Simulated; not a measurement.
# AgLi2Pb, PBE: a self-consistent calculation at fixed positions

Program: an electronic-structure code (development build), plane waves with its own PAW datasets. The cell matches entry 1509444 of the Crystallography Open Database, at 1.016 times its volume per atom.

## Input

Lengths are in Å, energies in eV and positions fractional. Keys for the starting density, mixing and convergence are left out.

```yaml
crystal:
  lattice:
    - [0.0, 3.356446, 3.356446]
    - [3.356446, 0.0, 3.356446]
    - [3.356446, 3.356446, 0.0]
  atoms:
    - { symbol: Ag, position: [0.75, 0.75, 0.75] }
    - { symbol: Li, position: [0.25, 0.25, 0.25] }
    - { symbol: Pb, position: [0.0, 0.0, 0.0] }
    - { symbol: Li, position: [0.5, 0.5, 0.5] }
kpoints:
  mp_grid: { grid: [5, 5, 5], shift: [0.0, 0.0, 0.0] }
magnetization:
  spin_polarized: false
scf:
  occupations: { method: fermi_dirac }
  lower_state_search: "off"
hamiltonian:
  pseudopotentials: { kind: paw }
  xc: pbe
basis:
  ecutwfc: 420
```

## Result

- Free energy: -19907.4978 eV per cell, -4976.8744 eV per atom (its zero depends on the PAW datasets)
- Energy extrapolated to zero smearing: -19907.4809 eV per cell
- Valence electrons: 39
- k-points at the start of the run: 10
- Spin: not polarised

Electrons near each atom are the smooth valence density's integral over a sphere (radii in Å: Ag 1.40, Li 1.40, Pb 1.40). The spheres may overlap, only waves up to 11 Å⁻¹ are summed, and the values aren't ionic charges.

| Atom | Electrons |
|---|---|
| Ag 1 | 18.08 |
| Li 2 | 2.65 |
| Pb 3 | 12.12 |
| Li 4 | 2.59 |

Long-wave Fourier components of the smooth valence density, as the integral over the cell of the density times exp(-iG·r), in electrons:

| h k l | d, Å | Re | Im |
|---|---|---|---|
| 0 0 1 | 3.876 | 7.28 | 12.6 |
| 0 1 0 | 3.876 | 7.28 | 12.6 |
| 1 0 0 | 3.876 | 7.28 | 12.6 |
| 1 1 1 | 3.876 | 7.28 | -12.6 |
| 0 1 1 | 3.356 | -5.26 | 0.00 |
| 1 0 1 | 3.356 | -5.26 | 0.00 |
| 1 1 0 | 3.356 | -5.26 | 0.00 |
| 0 1 -1 | 2.373 | 19.0 | 0.00 |
| 1 0 -1 | 2.373 | 19.0 | 0.00 |
| 1 1 2 | 2.373 | 19.0 | 0.00 |
| 1 2 1 | 2.373 | 19.0 | 0.00 |
| 1 -1 0 | 2.373 | 19.0 | 0.00 |
| 2 1 1 | 2.373 | 19.0 | 0.00 |
| 0 1 2 | 2.024 | 2.82 | -6.97 |

This state isn't known to be the ground state.
